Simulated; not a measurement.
# Zn2F6, r2SCAN: a self-consistent calculation at fixed positions

Program: an electronic-structure code (development build), plane waves with its own PAW datasets. The cell is a known structure type with other elements put in, at an estimated volume. It was generated, and needn't be a real material.

## Input

Lengths are in Å, energies in eV and positions fractional. Keys for the starting density, mixing and convergence are left out.

```yaml
crystal:
  lattice:
    - [5.509963, 0.0, 0.0]
    - [-2.754982, 4.771769, 0.0]
    - [0.0, 0.0, 4.428568]
  atoms:
    - { symbol: Zn, position: [0.3333, 0.6667, 0.25] }
    - { symbol: Zn, position: [0.6666, 0.3333, 0.75] }
    - { symbol: F, position: [0.833, 0.666, 0.25] }
    - { symbol: F, position: [0.167, 0.833, 0.75] }
    - { symbol: F, position: [0.334, 0.167, 0.25] }
    - { symbol: F, position: [0.167, 0.334, 0.75] }
    - { symbol: F, position: [0.833, 0.167, 0.25] }
    - { symbol: F, position: [0.666, 0.833, 0.75] }
kpoints:
  mp_grid: { grid: [4, 4, 4], shift: [0.0, 0.0, 0.0] }
magnetization:
  spin_polarized: false
scf:
  occupations: { method: fermi_dirac }
  lower_state_search: "off"
hamiltonian:
  pseudopotentials: { kind: paw }
  xc: r2scan
total_charge: 1
basis:
  ecutwfc: 500
```

## Result

- Free energy: -11498.0341 eV per cell, -1437.2543 eV per atom (its zero depends on the PAW datasets)
- Energy extrapolated to zero smearing: -11497.7464 eV per cell
- Valence electrons: 65
- k-points at the start of the run: 21
- Spin: not polarised

Electrons near each atom are the smooth valence density's integral over a sphere (radii in Å: Zn 1.40, F 0.96). The spheres may overlap, only waves up to 11 Å⁻¹ are summed, and the values aren't ionic charges.

| Atom | Electrons |
|---|---|
| Zn 1 | 10.12 |
| Zn 2 | 10.12 |
| F 3 | 6.42 |
| F 4 | 6.42 |
| F 5 | 6.42 |
| F 6 | 6.42 |
| F 7 | 6.42 |
| F 8 | 6.42 |

Long-wave Fourier components of the smooth valence density, as its integral over the cell times exp(-iG·r), in electrons:

| h k l | d, Å | Re | Im |
|---|---|---|---|
| 0 1 0 | 4.772 | -3.44 | 0.00 |
| 1 0 0 | 4.772 | -3.45 | 0.00 |
| 1 -1 0 | 4.772 | -3.45 | 0.00 |
| 0 1 1 | 3.246 | 4.99 | 0.00 |
| 0 1 -1 | 3.246 | -4.99 | 0.00 |
| 1 0 1 | 3.246 | -4.98 | 0.00 |
| 1 0 -1 | 3.246 | 4.98 | 0.00 |
| 1 -1 1 | 3.246 | 4.98 | 0.00 |
| 1 -1 -1 | 3.246 | -4.98 | 0.00 |
| 1 1 0 | 2.755 | 5.60 | 0.01 |
| 1 -2 0 | 2.755 | 5.60 | 0.01 |
| 2 -1 0 | 2.755 | 5.60 | 0.01 |
| 0 2 0 | 2.386 | -21.2 | 0.00 |
| 2 0 0 | 2.386 | -21.2 | 0.00 |

This state isn't known to be the ground state.
